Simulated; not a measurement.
# F2Se2Pr2, PBE: a self-consistent calculation at fixed positions

Program: an electronic-structure code (development build), plane waves with its own PAW datasets. The cell is a known structure type with other elements put in, at an estimated volume. It was generated, and needn't be a real material.

## Input

Lengths are in Å, energies in eV and positions fractional. Keys for the starting density, mixing and convergence are left out.

```yaml
crystal:
  lattice:
    - [4.132871, 0.0, 0.0]
    - [0.0, 4.132871, 0.0]
    - [0.0, 0.0, 7.193]
  atoms:
    - { symbol: F, position: [0.75, 0.25, 0.0] }
    - { symbol: F, position: [0.25, 0.75, 0.0] }
    - { symbol: Se, position: [0.25, 0.25, 0.648] }
    - { symbol: Se, position: [0.75, 0.75, 0.352] }
    - { symbol: Pr, position: [0.25, 0.25, 0.2316], spin: 2, spin_axis: [0.77579, -0.52887, 0.34415] }
    - { symbol: Pr, position: [0.75, 0.75, 0.7684], spin: 2, spin_axis: [0.70062, 0.58684, 0.40589] }
kpoints:
  mp_grid: { grid: [4, 4, 3], shift: [0.5, 0.5, 0.0] }
magnetization:
  noncollinear: true
  spin_orbit: false
scf:
  occupations: { method: fermi_dirac }
hamiltonian:
  pseudopotentials: { kind: paw }
  xc: pbe
basis:
  ecutwfc: 420
```

## Result

- Free energy: -26435.5017 eV per cell, -4405.9170 eV per atom (its zero depends on the PAW datasets)
- Energy extrapolated to zero smearing: -26435.3213 eV per cell
- Valence electrons: 72
- k-points at the start of the run: 6
- Spin: spinor wavefunctions
- Total spin moment of the cell: about (3.6, 0.1, 1.8) μB

Electrons near each atom are the smooth valence density's integral over a sphere (radii in Å: F 0.96, Se 1.40, Pr 1.40). The spheres may overlap, only waves up to 11 Å⁻¹ are summed, and the values aren't ionic charges. The spin moments are the program's own, under a smooth weight round each atom that overlaps its neighbours', so an atom can show some of a neighbour's spin and they needn't add up to the total.

| Atom | Electrons | Spin moment (x, y, z), μB |
|---|---|---|
| F 1 | 6.69 | 0.01, 0.00, 0.01 |
| F 2 | 6.69 | 0.01, 0.00, 0.01 |
| Se 3 | 15.12 | -0.04, 0.00, -0.02 |
| Se 4 | 15.12 | -0.04, 0.00, -0.02 |
| Pr 5 | 10.30 | 1.69, 0.00, 0.85 |
| Pr 6 | 10.30 | 1.68, 0.13, 0.86 |

Long-wave Fourier components of the smooth valence density, as its integral over the cell times exp(-iG·r), in electrons:

| h k l | d, Å | Re | Im |
|---|---|---|---|
| 0 0 1 | 7.193 | -1.87 | 0.00 |
| 0 0 2 | 3.596 | -8.65 | 0.00 |
| 0 1 1 | 3.583 | 5.70 | 0.00 |
| 0 1 -1 | 3.583 | -5.70 | 0.00 |
| 1 0 1 | 3.583 | 5.70 | 0.00 |
| 1 0 -1 | 3.583 | -5.70 | 0.00 |
| 1 1 0 | 2.922 | -21.5 | 0.00 |
| 1 -1 0 | 2.922 | 21.5 | 0.00 |
| 0 1 2 | 2.713 | -21.7 | 0.00 |
| 0 1 -2 | 2.713 | 21.7 | 0.00 |
| 1 0 2 | 2.713 | -21.7 | 0.00 |
| 1 0 -2 | 2.713 | 21.7 | 0.00 |
| 1 1 1 | 2.708 | 21.4 | 0.00 |
| 1 1 -1 | 2.708 | 21.4 | 0.00 |

This state isn't known to be the ground state. An open f shell has many self-consistent states, and a run often ends in a higher one.
